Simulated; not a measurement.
# SnLuPd, a composed functional: a self-consistent calculation at fixed positions

Program: an electronic-structure code (development build), plane waves with its own PAW datasets. The cell is a crystal's, with a point defect. It was generated, and needn't be a real material.

## Input

Lengths are in Å, energies in eV and positions fractional. Keys for the starting density, mixing and convergence are left out.

```yaml
crystal:
  lattice:
    - [-0.133734, 3.320349, 3.146239]
    - [3.262295, -0.130239, 3.142743]
    - [3.164041, 3.2186, -0.031985]
  atoms:
    - { symbol: Sn, position: [0.51862, 0.508683, 0.484005] }
    - { symbol: Lu, position: [0.008138, 0.992187, 0.998506] }
    - { symbol: Pd, position: [0.274472, 0.250787, 0.247102] }
kpoints:
  mp_grid: { grid: [5, 5, 5], shift: [0.5, 0.0, 0.0] }
magnetization:
  spin_polarized: false
scf:
  occupations: { method: fermi_dirac }
  lower_state_search: "off"
hamiltonian:
  pseudopotentials: { kind: paw }
  xc: { exchange: r2scan, correlation: pbesol }
basis:
  ecutwfc: 500
```

## Result

- Free energy: -27799.7348 eV per cell, -9266.5783 eV per atom (its zero depends on the PAW datasets)
- Energy extrapolated to zero smearing: -27799.6990 eV per cell
- Valence electrons: 57
- k-points at the start of the run: 63
- Spin: not polarised

Electrons near each atom are the smooth valence density's integral over a sphere (radii in Å: Sn 1.40, Lu 1.40, Pd 1.40). The spheres may overlap, only waves up to 11 Å⁻¹ are summed, and the values aren't ionic charges.

| Atom | Electrons |
|---|---|
| Sn 1 | 12.38 |
| Lu 2 | 22.86 |
| Pd 3 | 17.52 |

Long-wave Fourier components of the smooth valence density, as its integral over the cell times exp(-iG·r), in electrons:

| h k l | d, Å | Re | Im |
|---|---|---|---|
| 1 0 0 | 3.846 | 7.48 | -13.4 |
| 0 1 0 | 3.840 | 9.47 | -12.3 |
| 0 0 1 | 3.697 | 9.77 | -14.3 |
| 1 1 1 | 3.648 | 11.4 | 14.0 |
| 1 0 1 | 3.328 | 14.5 | 0.80 |
| 0 1 1 | 3.274 | 14.3 | 1.29 |
| 1 1 0 | 3.160 | 14.0 | 0.41 |
| 1 -1 0 | 2.420 | 30.7 | -3.30 |
| 0 1 -1 | 2.303 | 29.3 | -0.59 |
| 1 0 -1 | 2.287 | 28.9 | -3.69 |
| 2 1 1 | 2.281 | 28.7 | -4.32 |
| 1 2 1 | 2.261 | 28.7 | -1.22 |
| 1 1 2 | 2.256 | 28.8 | -0.65 |
| 1 -1 1 | 2.037 | 6.47 | -8.81 |

This state isn't known to be the ground state.
